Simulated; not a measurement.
# CoPt2Ta, r2SCAN: a self-consistent calculation at fixed positions

Program: an electronic-structure code (development build), plane waves with its own PAW datasets. The cell is a known structure type with other elements put in, at an estimated volume. It was generated, and needn't be a real material.

## Input

Lengths are in Å, energies in eV and positions fractional. Keys for the starting density, mixing and convergence are left out.

```yaml
crystal:
  lattice:
    - [3.874299, 0.0, 0.0]
    - [0.0, 3.874299, 0.0]
    - [0.0, 0.0, 3.800242]
  atoms:
    - { symbol: Co, position: [0.5, 0.5, 0.0] }
    - { symbol: Pt, position: [0.0, 0.5, 0.5] }
    - { symbol: Pt, position: [0.5, 0.0, 0.5] }
    - { symbol: Ta, position: [0.0, 0.0, 0.0] }
kpoints:
  mp_grid: { grid: [5, 5, 5], shift: [0.5, 0.5, 0.5] }
magnetization:
  spin_polarized: false
scf:
  occupations: { method: fermi_dirac, width: 0.0333 }
  lower_state_search: "off"
hamiltonian:
  pseudopotentials: { kind: paw }
  xc: r2scan
basis:
  ecutwfc: 500
```

## Result

- Free energy: -40151.3232 eV per cell, -10037.8308 eV per atom (its zero depends on the PAW datasets)
- Energy extrapolated to zero smearing: -40151.3205 eV per cell
- Valence electrons: 66
- k-points at the start of the run: 18
- Spin: not polarised

Electrons near each atom are the smooth valence density's integral over a sphere (radii in Å: Co 1.39, Pt 1.40, Ta 1.40). The spheres may overlap, only waves up to 11 Å⁻¹ are summed, and the values aren't ionic charges.

| Atom | Electrons |
|---|---|
| Co 1 | 16.93 |
| Pt 2 | 17.34 |
| Pt 3 | 17.34 |
| Ta 4 | 11.30 |

Long-wave Fourier components of the smooth valence density, as its integral over the cell times exp(-iG·r), in electrons:

| h k l | d, Å | Re | Im |
|---|---|---|---|
| 0 1 0 | 3.874 | -5.78 | 0.00 |
| 1 0 0 | 3.874 | -5.78 | 0.00 |
| 0 0 1 | 3.800 | -3.75 | 0.00 |
| 1 1 0 | 2.740 | -2.04 | 0.00 |
| 1 -1 0 | 2.740 | -2.04 | 0.00 |
| 0 1 1 | 2.713 | -6.24 | 0.00 |
| 0 1 -1 | 2.713 | -6.24 | 0.00 |
| 1 0 1 | 2.713 | -6.24 | 0.00 |
| 1 0 -1 | 2.713 | -6.24 | 0.00 |
| 1 1 1 | 2.222 | 29.7 | 0.00 |
| 1 1 -1 | 2.222 | 29.7 | 0.00 |
| 1 -1 1 | 2.222 | 29.7 | 0.00 |
| 1 -1 -1 | 2.222 | 29.7 | 0.00 |
| 0 2 0 | 1.937 | 24.5 | 0.00 |

This state isn't known to be the ground state.
